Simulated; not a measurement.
# PtCdN6C6, r2SCAN: a self-consistent calculation at fixed positions

Program: an electronic-structure code (development build), plane waves with its own PAW datasets. The cell matches entry 4100925 of the Crystallography Open Database, at 1.000 times its volume per atom.

## Input

Lengths are in Å, energies in eV and positions fractional. Keys for the starting density, mixing and convergence are left out.

```yaml
crystal:
  lattice:
    - [0.0, 5.469, 5.469]
    - [5.469, 0.0, 5.469]
    - [5.469, 5.469, 0.0]
  atoms:
    - { symbol: Pt, position: [0.0, 0.0, 0.0] }
    - { symbol: Cd, position: [0.5, 0.5, 0.5] }
    - { symbol: "N", position: [0.714, 0.714, 0.286] }
    - { symbol: "N", position: [0.286, 0.286, 0.714] }
    - { symbol: "N", position: [0.286, 0.714, 0.714] }
    - { symbol: "N", position: [0.714, 0.286, 0.286] }
    - { symbol: "N", position: [0.714, 0.286, 0.714] }
    - { symbol: "N", position: [0.286, 0.714, 0.286] }
    - { symbol: C, position: [0.8145, 0.8145, 0.1855] }
    - { symbol: C, position: [0.1855, 0.1855, 0.8145] }
    - { symbol: C, position: [0.1855, 0.8145, 0.8145] }
    - { symbol: C, position: [0.8145, 0.1855, 0.1855] }
    - { symbol: C, position: [0.8145, 0.1855, 0.8145] }
    - { symbol: C, position: [0.1855, 0.8145, 0.1855] }
kpoints:
  mp_grid: { grid: [3, 3, 3], shift: [0.0, 0.0, 0.0] }
magnetization:
  spin_polarized: false
scf:
  occupations: { method: gaussian, width: 0.1285 }
  lower_state_search: "off"
hamiltonian:
  pseudopotentials: { kind: paw }
  xc: r2scan
basis:
  ecutwfc: 500
```

## Result

- Free energy: -24618.2635 eV per cell, -1758.4474 eV per atom (its zero depends on the PAW datasets)
- Energy extrapolated to zero smearing: -24618.2635 eV per cell
- Valence electrons: 92
- k-points at the start of the run: 4
- Spin: not polarised

Electrons near each atom are the smooth valence density's integral over a sphere (radii in Å: Pt 1.40, Cd 1.40, N 1.02, C 1.06). The spheres may overlap, only waves up to 11 Å⁻¹ are summed, and the values aren't ionic charges.

| Atom | Electrons |
|---|---|
| Pt 1 | 17.73 |
| Cd 2 | 18.59 |
| N 3 | 5.48 |
| N 4 | 5.48 |
| N 5 | 5.48 |
| N 6 | 5.48 |
| N 7 | 5.48 |
| N 8 | 5.48 |
| C 9 | 4.91 |
| C 10 | 4.91 |
| C 11 | 4.91 |
| C 12 | 4.91 |
| C 13 | 4.91 |
| C 14 | 4.91 |

Long-wave Fourier components of the smooth valence density, as its integral over the cell times exp(-iG·r), in electrons:

| h k l | d, Å | Re | Im |
|---|---|---|---|
| 0 0 1 | 6.315 | -0.24 | 0.00 |
| 0 1 0 | 6.315 | -0.24 | 0.00 |
| 1 0 0 | 6.315 | -0.24 | 0.00 |
| 1 1 1 | 6.315 | -0.24 | 0.00 |
| 0 1 1 | 5.469 | 50.9 | 0.00 |
| 1 0 1 | 5.469 | 50.9 | 0.00 |
| 1 1 0 | 5.469 | 50.9 | 0.00 |
| 0 1 -1 | 3.867 | 19.9 | 0.00 |
| 1 0 -1 | 3.867 | 19.9 | 0.00 |
| 1 1 2 | 3.867 | 19.9 | 0.00 |
| 1 2 1 | 3.867 | 19.9 | 0.00 |
| 1 -1 0 | 3.867 | 19.9 | 0.00 |
| 2 1 1 | 3.867 | 19.9 | 0.00 |
| 0 1 2 | 3.298 | -2.02 | 0.00 |

This state isn't known to be the ground state.
